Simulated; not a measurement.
# HgIn, PBE0: a self-consistent calculation at fixed positions

Program: an electronic-structure code (development build), plane waves with its own PAW datasets. The cell is a known structure type with other elements put in, at an estimated volume. It was generated, and needn't be a real material.

## Input

Lengths are in Å, energies in eV and positions fractional. Keys for the starting density, mixing and convergence are left out.

```yaml
crystal:
  lattice:
    - [3.83431, 0.0, 0.0]
    - [0.0, 3.83431, 0.0]
    - [0.0, 0.0, 3.83431]
  atoms:
    - { symbol: Hg, position: [0.0, 0.0, 0.0] }
    - { symbol: In, position: [0.5, 0.5, 0.5] }
kpoints:
  mp_grid: { grid: [3, 3, 3], shift: [0, 0, 0] }
magnetization:
  spin_polarized: false
scf:
  occupations: { method: fermi_dirac }
hamiltonian:
  pseudopotentials: { kind: paw }
  xc: pbe0
basis:
  ecutwfc: 420
```

## Result

The hybrid ran on the mesh above. Its free energy and density were then corrected to a 5×5×5 mesh, by adding the change that a PBE run showed between the two meshes.

- Free energy: -19414.6718 eV per cell, -9707.3359 eV per atom (its zero depends on the PAW datasets)
- Valence electrons: 33
- k-points at the start of the run: 4
- Spin: not polarised

Electrons near each atom are the smooth valence density's integral over a sphere (radii in Å: Hg 1.40, In 1.40). The spheres may overlap, only waves up to 11 Å⁻¹ are summed, and the values aren't ionic charges.

| Atom | Electrons |
|---|---|
| Hg 1 | 18.52 |
| In 2 | 11.27 |

Long-wave Fourier components of the smooth valence density, as the integral over the cell of the density times exp(-iG·r), in electrons:

| h k l | d, Å | Re | Im |
|---|---|---|---|
| 0 0 1 | 3.834 | 5.80 | 0.00 |
| 0 1 0 | 3.834 | 5.80 | 0.00 |
| 1 0 0 | 3.834 | 5.80 | 0.00 |
| 0 1 1 | 2.711 | 18.3 | 0.00 |
| 0 1 -1 | 2.711 | 18.3 | 0.00 |
| 1 0 1 | 2.711 | 18.3 | 0.00 |
| 1 0 -1 | 2.711 | 18.3 | 0.00 |
| 1 1 0 | 2.711 | 18.3 | 0.00 |
| 1 -1 0 | 2.711 | 18.3 | 0.00 |
| 1 1 1 | 2.214 | 3.54 | 0.00 |
| 1 1 -1 | 2.214 | 3.54 | 0.00 |
| 1 -1 1 | 2.214 | 3.54 | 0.00 |
| 1 -1 -1 | 2.214 | 3.54 | 0.00 |
| 0 0 2 | 1.917 | 11.8 | 0.00 |

This state isn't known to be the ground state.
